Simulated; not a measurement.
# Pd3Gd, PBE +U: a self-consistent calculation at fixed positions

Program: an electronic-structure code (development build), plane waves with its own PAW datasets. The cell is strained, with displaced atoms. It was generated, and needn't be a real material.

## Input

Lengths are in Å, energies in eV and positions fractional. Keys for the starting density, mixing and convergence are left out.

```yaml
crystal:
  lattice:
    - [3.956445, -0.004814, 0.003858]
    - [-0.004814, 3.963134, -0.008923]
    - [0.003858, -0.008923, 4.001436]
  atoms:
    - { symbol: Pd, position: [0.050513, 0.515671, 0.46091], spin: 1, spin_axis: [1.0, 0.0, 0.0] }
    - { symbol: Pd, position: [0.531558, 0.017232, 0.42708], spin: 1, spin_axis: [-0.5, 0.86602, 0.0] }
    - { symbol: Pd, position: [0.486757, 0.464331, 0.922685], spin: 1, spin_axis: [-0.49999, -0.86603, 0.0] }
    - { symbol: Gd, position: [0.993972, 0.992336, 0.959963], spin: 7, spin_axis: [1.0, 1.0e-05, 0.0] }
kpoints:
  mp_grid: { grid: [5, 5, 5], shift: [0.0, 0.0, 0.5] }
magnetization:
  noncollinear: true
  spin_orbit: false
scf:
  occupations: { method: fermi_dirac, width: 0.0649 }
hamiltonian:
  pseudopotentials: { kind: paw }
  xc: pbe
  hubbard:
    projectors: all-electron-ortho-atomic
    sites:
      - { species: Gd, l: f, u_eff: 7.41 }
      - { species: Pd, l: d, u_eff: 3.77 }
basis:
  ecutwfc: 420
```

## Result

- Free energy: -30249.8715 eV per cell, -7562.4679 eV per atom (its zero depends on the PAW datasets)
- Energy extrapolated to zero smearing: -30249.8665 eV per cell
- Valence electrons: 72
- k-points at the start of the run: 125
- Spin: spinor wavefunctions
- Total spin moment of the cell: about (7.2, 0.0, 0.0) μB

Electrons near each atom are the smooth valence density's integral over a sphere (radii in Å: Pd 1.40, Gd 1.40). The spheres may overlap, only waves up to 11 Å⁻¹ are summed, and the values aren't ionic charges. The spin moments are the program's own, under a smooth weight round each atom that overlaps its neighbours', so an atom can show some of a neighbour's spin and they needn't add up to the total.

| Atom | Electrons | Spin moment (x, y, z), μB |
|---|---|---|
| Pd 1 | 17.63 | 0.01, 0.00, 0.00 |
| Pd 2 | 17.62 | 0.01, 0.00, 0.00 |
| Pd 3 | 17.65 | 0.01, 0.00, 0.00 |
| Gd 4 | 16.02 | 6.76, 0.00, 0.00 |

Eigenvalues of the Hubbard occupation matrices (spin and orbital together):

- Pd 1 4d: 0.94 0.94 0.94 0.95 0.95 0.95 0.95 0.95 0.97 0.97
- Pd 2 4d: 0.93 0.94 0.94 0.95 0.95 0.95 0.95 0.95 0.97 0.97
- Pd 3 4d: 0.94 0.94 0.94 0.95 0.95 0.95 0.95 0.95 0.96 0.96
- Gd 4 4f: 0.00 0.00 0.01 0.01 0.01 0.01 0.01 1.00 1.00 1.00 1.00 1.00 1.00 1.00

Long-wave Fourier components of the smooth valence density, as its integral over the cell times exp(-iG·r), in electrons:

| h k l | d, Å | Re | Im |
|---|---|---|---|
| 0 0 1 | 4.001 | -1.44 | 0.09 |
| 0 1 0 | 3.963 | -0.96 | -2.62 |
| 1 0 0 | 3.956 | -1.66 | -2.27 |
| 0 1 -1 | 2.822 | -0.03 | 3.09 |
| 1 0 1 | 2.816 | -0.30 | 0.46 |
| 1 0 -1 | 2.811 | -1.25 | 1.38 |
| 0 1 1 | 2.809 | 1.51 | -6.54 |
| 1 -1 0 | 2.803 | -1.09 | 1.74 |
| 1 1 0 | 2.797 | -0.38 | 12.0 |
| 1 -1 1 | 2.301 | 33.5 | 8.39 |
| 1 1 -1 | 2.294 | 30.1 | -14.6 |
| 1 -1 -1 | 2.291 | 30.4 | -15.9 |
| 1 1 1 | 2.290 | 31.3 | 8.80 |
| 0 0 2 | 2.001 | 20.9 | 18.7 |

This state isn't known to be the ground state.
